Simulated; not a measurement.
# Li2O6Ti4, PBE +U: a self-consistent calculation at fixed positions

Program: an electronic-structure code (development build), plane waves with its own PAW datasets. The cell is a known structure type with other elements put in, at an estimated volume. It was generated, and needn't be a real material.

## Input

Lengths are in Å, energies in eV and positions fractional. Keys for the starting density, mixing and convergence are left out.

```yaml
crystal:
  lattice:
    - [1.48465082, 2.57149015, 0.0]
    - [-1.48464983, 2.57149015, 7.57965874]
    - [2.96930065, 0.0, 7.57965874]
  atoms:
    - { symbol: Li, position: [0.25, 0.75, 0.75] }
    - { symbol: Li, position: [0.75, 0.25, 0.25] }
    - { symbol: O, position: [0.1675, 0.49917, 0.16583] }
    - { symbol: O, position: [0.6675, 0.99917, 0.66583] }
    - { symbol: O, position: [0.3325, 0.00083, 0.33417] }
    - { symbol: O, position: [0.8325, 0.50083, 0.83417] }
    - { symbol: O, position: [0.0, 0.0, 0.0] }
    - { symbol: O, position: [0.5, 0.5, 0.5] }
    - { symbol: Ti, position: [0.41765, 0.24902, 0.91568] }
    - { symbol: Ti, position: [0.91765, 0.74902, 0.41568] }
    - { symbol: Ti, position: [0.08235, 0.25098, 0.58432] }
    - { symbol: Ti, position: [0.58235, 0.75098, 0.08432] }
kpoints:
  mp_grid: { grid: [6, 4, 4], shift: [0.0, 0.5, 0.5] }
magnetization:
  spin_polarized: true
scf:
  occupations: { method: fermi_dirac }
hamiltonian:
  pseudopotentials: { kind: paw }
  xc: pbe
  hubbard:
    projectors: all-electron-ortho-atomic
    sites: [{ species: Ti, l: d, u: 1.85, j: 0.88 }]
basis:
  ecutwfc: 420
```

## Result

- Free energy: -13823.9692 eV per cell, -1151.9974 eV per atom (its zero depends on the PAW datasets)
- Energy extrapolated to zero smearing: -13823.9039 eV per cell
- Valence electrons: 90
- k-points at the start of the run: 48 (the crystal's symmetry wasn't imposed)
- Spin: collinear
- Total spin moment of the cell: about 0.0 μB

Electrons near each atom are the smooth valence density's integral over a sphere (radii in Å: Li 1.40, O 0.95, Ti 1.40). The spheres may overlap, only waves up to 11 Å⁻¹ are summed, and the values aren't ionic charges. The spin moments are the program's own, from other spheres that don't overlap.

| Atom | Electrons | Spin moment, μB |
|---|---|---|
| Li 1 | 3.31 | 0.00 |
| Li 2 | 3.31 | 0.00 |
| O 3 | 5.68 | -0.02 |
| O 4 | 5.68 | -0.02 |
| O 5 | 5.68 | 0.02 |
| O 6 | 5.68 | 0.02 |
| O 7 | 5.81 | 0.00 |
| O 8 | 5.81 | 0.00 |
| Ti 9 | 11.37 | 0.66 |
| Ti 10 | 11.37 | 0.66 |
| Ti 11 | 11.37 | -0.66 |
| Ti 12 | 11.37 | -0.66 |

Long-wave Fourier components of the smooth valence density, as its integral over the cell times exp(-iG·r), in electrons:

| h k l | d, Å | Re | Im |
|---|---|---|---|
| 0 1 1 | 7.580 | 16.4 | 0.00 |
| 0 2 2 | 3.790 | -11.8 | 0.00 |
| 1 1 0 | 2.571 | -9.46 | 0.00 |
| 1 0 1 | 2.571 | -9.46 | 0.00 |
| 0 1 -1 | 2.571 | -9.46 | 0.00 |
| 0 3 3 | 2.527 | -4.98 | 0.00 |
| 1 0 -1 | 2.435 | -4.83 | 0.00 |
| 1 2 1 | 2.435 | 8.54 | 0.00 |
| 1 -1 0 | 2.435 | 8.54 | 0.00 |
| 1 1 2 | 2.435 | -4.83 | 0.00 |
| 0 0 2 | 2.435 | 8.54 | 0.00 |
| 0 2 0 | 2.435 | -4.82 | 0.00 |
| 1 -1 -2 | 2.128 | -8.08 | 0.00 |
| 1 3 2 | 2.128 | 43.7 | 0.00 |

This state isn't known to be the ground state.
